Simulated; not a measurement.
# Cs2Ga14, a composed functional: a self-consistent calculation at fixed positions

Program: an electronic-structure code (development build), plane waves with its own PAW datasets. The cell is a known structure type with other elements put in, then strained and with its atoms displaced. It was generated, and needn't be a real material.

## Input

Lengths are in Å, energies in eV and positions fractional. Keys for the starting density, mixing and convergence are left out.

```yaml
crystal:
  lattice:
    - [6.767162, -0.030292, 0.012631]
    - [-3.409815, 5.899577, 0.022308]
    - [-3.374107, 2.02429, 9.789123]
  atoms:
    - { symbol: Cs, position: [0.1712, 0.795997, 0.586746] }
    - { symbol: Cs, position: [0.813103, 0.19274, 0.423191] }
    - { symbol: Ga, position: [0.179473, 0.802127, 0.956939] }
    - { symbol: Ga, position: [0.175165, 0.389386, 0.934245] }
    - { symbol: Ga, position: [0.564509, 0.763599, 0.988642] }
    - { symbol: Ga, position: [0.866438, 0.221555, 0.042496] }
    - { symbol: Ga, position: [0.424542, 0.146934, 0.071025] }
    - { symbol: Ga, position: [0.809819, 0.570379, 0.051131] }
    - { symbol: Ga, position: [0.429501, 0.539482, 0.401964] }
    - { symbol: Ga, position: [0.528937, 0.434911, 0.655432] }
    - { symbol: Ga, position: [0.231552, 0.765159, 0.211933] }
    - { symbol: Ga, position: [0.236612, 0.240353, 0.223219] }
    - { symbol: Ga, position: [0.713884, 0.722048, 0.222241] }
    - { symbol: Ga, position: [0.794935, 0.223255, 0.767075] }
    - { symbol: Ga, position: [0.184722, 0.231548, 0.775143] }
    - { symbol: Ga, position: [0.767015, 0.753085, 0.766706] }
kpoints:
  mp_grid: { grid: [3, 3, 2], shift: [0.0, 0.0, 0.5] }
magnetization:
  spin_polarized: false
scf:
  occupations: { method: fermi_dirac }
  lower_state_search: "off"
hamiltonian:
  pseudopotentials: { kind: paw }
  xc: { exchange: r2scan, correlation: pbe }
basis:
  ecutwfc: 500
```

## Result

- Free energy: -64425.7293 eV per cell, -4026.6081 eV per atom (its zero depends on the PAW datasets)
- Energy extrapolated to zero smearing: -64425.6936 eV per cell
- Valence electrons: 200
- k-points at the start of the run: 9
- Spin: not polarised

Electrons near each atom are the smooth valence density's integral over a sphere (radii in Å: Cs 1.40, Ga 1.40). The spheres may overlap, only waves up to 11 Å⁻¹ are summed, and the values aren't ionic charges.

| Atom | Electrons |
|---|---|
| Cs 1 | 6.69 |
| Cs 2 | 6.70 |
| Ga 3 | 12.08 |
| Ga 4 | 12.33 |
| Ga 5 | 12.15 |
| Ga 6 | 12.08 |
| Ga 7 | 12.04 |
| Ga 8 | 12.16 |
| Ga 9 | 11.95 |
| Ga 10 | 12.12 |
| Ga 11 | 12.03 |
| Ga 12 | 11.84 |
| Ga 13 | 11.90 |
| Ga 14 | 11.98 |
| Ga 15 | 12.09 |
| Ga 16 | 11.88 |

Long-wave Fourier components of the smooth valence density, as its integral over the cell times exp(-iG·r), in electrons:

| h k l | d, Å | Re | Im |
|---|---|---|---|
| 0 0 1 | 9.786 | 51.8 | 0.59 |
| 1 -1 -1 | 5.776 | -7.41 | -5.22 |
| 0 1 0 | 5.758 | -20.1 | -2.20 |
| 1 0 0 | 5.740 | -6.35 | -4.43 |
| 0 1 1 | 5.480 | 22.4 | 0.46 |
| 1 -1 0 | 5.463 | 23.0 | 6.93 |
| 1 0 -1 | 5.414 | 24.9 | -10.5 |
| 0 0 2 | 4.893 | -4.46 | -10.1 |
| 1 -1 -2 | 4.597 | 2.46 | -0.97 |
| 1 0 1 | 4.590 | 0.08 | 8.72 |
| 0 1 -1 | 4.569 | -8.46 | 3.21 |
| 0 1 2 | 4.177 | -6.00 | 2.44 |
| 1 -1 1 | 4.155 | -16.3 | 3.39 |
| 1 0 -2 | 4.125 | -14.0 | -9.91 |

This state isn't known to be the ground state.
